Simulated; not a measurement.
# Cu4As4Fe4, r2SCAN: a self-consistent calculation at fixed positions

Program: an electronic-structure code (development build), plane waves with its own PAW datasets. The cell is a slab in vacuum. It was generated, and needn't be a real material.

## Input

Lengths are in Å, energies in eV and positions fractional. Keys for the starting density, mixing and convergence are left out.

```yaml
crystal:
  lattice:
    - [3.813944, 0.0, 0.0]
    - [0.121717, 3.841007, 0.0]
    - [0.0, 0.0, 26.83928629]
  atoms:
    - { symbol: Cu, position: [0.973651, 0.977795, 0.39498824] }
    - { symbol: Cu, position: [0.913167, 0.846771, 0.61397738] }
    - { symbol: Cu, position: [0.501996, 0.453377, 0.39309162] }
    - { symbol: Cu, position: [0.454138, 0.393611, 0.60505466] }
    - { symbol: As, position: [0.4321, 0.049658, 0.31669993] }
    - { symbol: As, position: [0.413009, 0.9531, 0.53650139] }
    - { symbol: As, position: [0.943947, 0.486947, 0.46386735] }
    - { symbol: As, position: [0.886294, 0.372949, 0.68330007] }
    - { symbol: Fe, position: [0.481365, 0.932523, 0.44891431] }
    - { symbol: Fe, position: [0.487885, 0.840177, 0.66770083] }
    - { symbol: Fe, position: [0.026059, 0.562782, 0.3316694] }
    - { symbol: Fe, position: [0.901074, 0.389604, 0.55801322] }
kpoints:
  mp_grid: { grid: [5, 5, 1], shift: [0.0, 0.5, 0.0] }
magnetization:
  spin_polarized: false
scf:
  occupations: { method: fermi_dirac }
  lower_state_search: "off"
hamiltonian:
  pseudopotentials: { kind: paw }
  xc: r2scan
efield:
  axis: 3
  dipole_correction: true
  amplitude: 0.167
basis:
  ecutwfc: 500
```

## Result

- Free energy: -63916.3395 eV per cell, -5326.3616 eV per atom (its zero depends on the PAW datasets)
- Energy extrapolated to zero smearing: -63916.0620 eV per cell
- Valence electrons: 200
- k-points at the start of the run: 13
- Spin: not polarised

Electrons near each atom are the smooth valence density's integral over a sphere (radii in Å: Cu 1.40, As 1.40, Fe 1.40). The spheres may overlap, only waves up to 11 Å⁻¹ are summed, and the values aren't ionic charges.

| Atom | Electrons |
|---|---|
| Cu 1 | 18.81 |
| Cu 2 | 18.98 |
| Cu 3 | 18.81 |
| Cu 4 | 19.04 |
| As 5 | 13.96 |
| As 6 | 14.09 |
| As 7 | 14.11 |
| As 8 | 13.99 |
| Fe 9 | 15.85 |
| Fe 10 | 15.70 |
| Fe 11 | 15.50 |
| Fe 12 | 15.91 |

Long-wave Fourier components of the smooth valence density, as its integral over the cell times exp(-iG·r), in electrons:

| h k l | d, Å | Re | Im |
|---|---|---|---|
| 0 0 1 | 26.839 | -146 | 1.28 |
| 0 0 2 | 13.420 | 30.9 | -1.48 |
| 0 0 3 | 8.946 | 52.3 | 0.11 |
| 0 0 4 | 6.710 | -58.9 | 2.27 |
| 0 0 5 | 5.368 | 22.3 | -4.19 |
| 0 0 6 | 4.473 | -0.72 | 4.27 |
| 0 1 0 | 3.841 | -3.59 | 4.42 |
| 0 0 7 | 3.834 | 10.8 | -2.32 |
| 1 0 0 | 3.812 | -5.20 | 10.3 |
| 0 1 1 | 3.802 | 1.06 | -7.99 |
| 0 1 -1 | 3.802 | 3.52 | 2.09 |
| 1 0 1 | 3.774 | -9.98 | -9.90 |
| 1 0 -1 | 3.774 | 18.2 | -6.41 |
| 0 1 2 | 3.693 | 1.46 | 4.07 |

This state isn't known to be the ground state.
